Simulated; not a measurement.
# H7BeS4, a composed functional: a self-consistent calculation at fixed positions

Program: an electronic-structure code (development build), plane waves with its own PAW datasets. The cell is a crystal's, with a point defect. It was generated, and needn't be a real material.

## Input

Lengths are in Å, energies in eV and positions fractional. Keys for the starting density, mixing and convergence are left out.

```yaml
crystal:
  lattice:
    - [-2.964813, -0.021588, 2.914441]
    - [2.900002, -5.813736, 2.892806]
    - [2.934631, 5.805187, 2.841081]
  atoms:
    - { symbol: H, position: [0.992159, 0.129199, 0.379733] }
    - { symbol: H, position: [0.999647, 0.631086, 0.876708] }
    - { symbol: H, position: [0.511579, 0.127039, 0.877305] }
    - { symbol: H, position: [0.507445, 0.629675, 0.376168] }
    - { symbol: H, position: [0.999355, 0.373386, 0.127049] }
    - { symbol: H, position: [0.994, 0.880772, 0.627741] }
    - { symbol: Be, position: [0.50864, 0.379491, 0.632725] }
    - { symbol: H, position: [0.503549, 0.874939, 0.126716] }
    - { symbol: S, position: [0.002348, 0.99565, 0.003406] }
    - { symbol: S, position: [0.000437, 0.497807, 0.496161] }
    - { symbol: S, position: [0.503855, 0.991261, 0.496346] }
    - { symbol: S, position: [0.496689, 0.499701, 0.005149] }
kpoints:
  mp_grid: { grid: [4, 3, 3], shift: [0.0, 0.0, 0.0] }
magnetization:
  spin_polarized: false
scf:
  occupations: { method: cold, width: 0.0254 }
  lower_state_search: "off"
hamiltonian:
  pseudopotentials: { kind: paw }
  xc: { exchange: r2scan, correlation: pbe }
basis:
  ecutwfc: 500
```

## Result

- Free energy: -3811.1192 eV per cell, -317.5933 eV per atom (its zero depends on the PAW datasets)
- Energy extrapolated to zero smearing: -3811.1193 eV per cell
- Valence electrons: 33
- k-points at the start of the run: 19
- Spin: not polarised

Electrons near each atom are the smooth valence density's integral over a sphere (radii in Å: H 0.66, Be 1.31, S 1.32). The spheres may overlap, only waves up to 11 Å⁻¹ are summed, and the values aren't ionic charges.

| Atom | Electrons |
|---|---|
| H 1 | 0.37 |
| H 2 | 0.37 |
| H 3 | 0.37 |
| H 4 | 0.37 |
| H 5 | 0.37 |
| H 6 | 0.37 |
| Be 7 | 1.07 |
| H 8 | 0.37 |
| S 9 | 4.82 |
| S 10 | 4.99 |
| S 11 | 4.90 |
| S 12 | 4.92 |

Long-wave Fourier components of the smooth valence density, as its integral over the cell times exp(-iG·r), in electrons:

| h k l | d, Å | Re | Im |
|---|---|---|---|
| 0 1 0 | 6.695 | -0.29 | 0.02 |
| 0 0 1 | 6.681 | -0.25 | -0.12 |
| 0 1 -1 | 5.809 | -0.04 | 0.24 |
| 1 0 0 | 4.157 | -0.01 | 0.16 |
| 0 1 1 | 4.090 | -0.01 | -0.02 |
| 1 0 -1 | 3.562 | -0.15 | -0.29 |
| 1 -1 0 | 3.544 | -0.12 | 0.34 |
| 1 1 0 | 3.519 | -0.07 | -0.05 |
| 0 2 -1 | 3.503 | -0.16 | 0.05 |
| 1 0 1 | 3.498 | -0.19 | -0.15 |
| 0 1 -2 | 3.497 | -0.07 | 0.20 |
| 1 1 -1 | 3.397 | 12.3 | 0.38 |
| 1 -1 1 | 3.364 | 12.1 | -0.51 |
| 0 2 0 | 3.348 | 11.9 | 0.49 |

This state isn't known to be the ground state.
